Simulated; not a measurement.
# Sr4Cu6S4O4, PBE +U: a self-consistent calculation at fixed positions

Program: an electronic-structure code (development build), plane waves with its own PAW datasets. The cell matches entry 1521705 of the Crystallography Open Database, at 1.024 times its volume per atom.

## Input

Lengths are in Å, energies in eV and positions fractional. Keys for the starting density, mixing and convergence are left out.

```yaml
crystal:
  lattice:
    - [0.0, 0.0, 18.36711477]
    - [-3.95219386, 3.95219386, 0.0]
    - [1.97609693, 1.97609693, -9.18355738]
  atoms:
    - { symbol: Sr, position: [0.0921, 0.5, 0.0] }
    - { symbol: Sr, position: [0.5921, 0.0, 0.0] }
    - { symbol: Sr, position: [0.4079, 0.0, 0.0] }
    - { symbol: Sr, position: [0.9079, 0.5, 0.0] }
    - { symbol: Cu, position: [0.0, 0.0, 0.0] }
    - { symbol: Cu, position: [0.5, 0.5, 0.0] }
    - { symbol: S, position: [0.171, 0.0, 0.0] }
    - { symbol: S, position: [0.671, 0.5, 0.0] }
    - { symbol: S, position: [0.329, 0.5, 0.0] }
    - { symbol: S, position: [0.829, 0.0, 0.0] }
    - { symbol: Cu, position: [0.0, 0.25, 0.5] }
    - { symbol: Cu, position: [0.5, 0.75, 0.5] }
    - { symbol: Cu, position: [0.0, 0.75, 0.5] }
    - { symbol: Cu, position: [0.5, 0.25, 0.5] }
    - { symbol: O, position: [0.25, 0.75, 0.5] }
    - { symbol: O, position: [0.75, 0.25, 0.5] }
    - { symbol: O, position: [0.25, 0.25, 0.5] }
    - { symbol: O, position: [0.75, 0.75, 0.5] }
kpoints:
  mp_grid: { grid: [4, 3, 6], shift: [0.5, 0.0, 0.0] }
magnetization:
  spin_polarized: true
scf:
  occupations: { method: fermi_dirac, width: 0.011 }
hamiltonian:
  pseudopotentials: { kind: paw }
  xc: pbe
  hubbard:
    projectors: all-electron-ortho-atomic
    sites: [{ species: Cu, l: d, u_eff: 6.71 }]
basis:
  ecutwfc: 420
```

## Result

- Free energy: -59815.7874 eV per cell, -3323.0993 eV per atom (its zero depends on the PAW datasets)
- Energy extrapolated to zero smearing: -59815.7874 eV per cell
- Valence electrons: 202
- k-points at the start of the run: 36 (the crystal's symmetry wasn't imposed)
- Spin: collinear

Electrons near each atom are the smooth valence density's integral over a sphere (radii in Å: Sr 1.40, Cu 1.40, S 1.32, O 0.95). The spheres may overlap, only waves up to 11 Å⁻¹ are summed, and the values aren't ionic charges. The spin moments are the program's own, from other spheres that don't overlap.

| Atom | Electrons | Spin moment, μB |
|---|---|---|
| Sr 1 | 8.10 | 0.00 |
| Sr 2 | 8.10 | 0.00 |
| Sr 3 | 8.10 | 0.00 |
| Sr 4 | 8.10 | 0.00 |
| Cu 5 | 18.95 | 0.51 |
| Cu 6 | 18.95 | -0.51 |
| S 7 | 5.42 | 0.00 |
| S 8 | 5.42 | 0.00 |
| S 9 | 5.42 | 0.00 |
| S 10 | 5.42 | 0.00 |
| Cu 11 | 18.55 | 0.00 |
| Cu 12 | 18.55 | 0.00 |
| Cu 13 | 18.55 | 0.00 |
| Cu 14 | 18.55 | 0.00 |
| O 15 | 5.69 | 0.00 |
| O 16 | 5.69 | 0.00 |
| O 17 | 5.69 | 0.00 |
| O 18 | 5.69 | 0.00 |

Long-wave Fourier components of the smooth valence density, as its integral over the cell times exp(-iG·r), in electrons:

| h k l | d, Å | Re | Im |
|---|---|---|---|
| 2 0 -1 | 9.184 | -11.0 | 0.00 |
| 4 0 -2 | 4.592 | 96.8 | 0.00 |
| 1 1 0 | 3.864 | 18.8 | 0.00 |
| 1 -1 0 | 3.864 | 18.8 | 0.00 |
| 1 1 -1 | 3.864 | 18.8 | 0.00 |
| 1 -1 -1 | 3.864 | 18.8 | 0.00 |
| 3 1 -1 | 3.321 | 21.1 | 0.00 |
| 3 -1 -1 | 3.321 | 21.1 | 0.00 |
| 3 1 -2 | 3.321 | 21.1 | 0.00 |
| 3 -1 -2 | 3.321 | 21.1 | 0.00 |
| 6 0 -3 | 3.061 | -18.6 | 0.00 |
| 0 2 0 | 2.795 | -19.6 | 0.00 |
| 0 0 1 | 2.795 | -19.6 | 0.00 |
| 5 1 -2 | 2.691 | 48.1 | 0.00 |

This state isn't known to be the ground state.
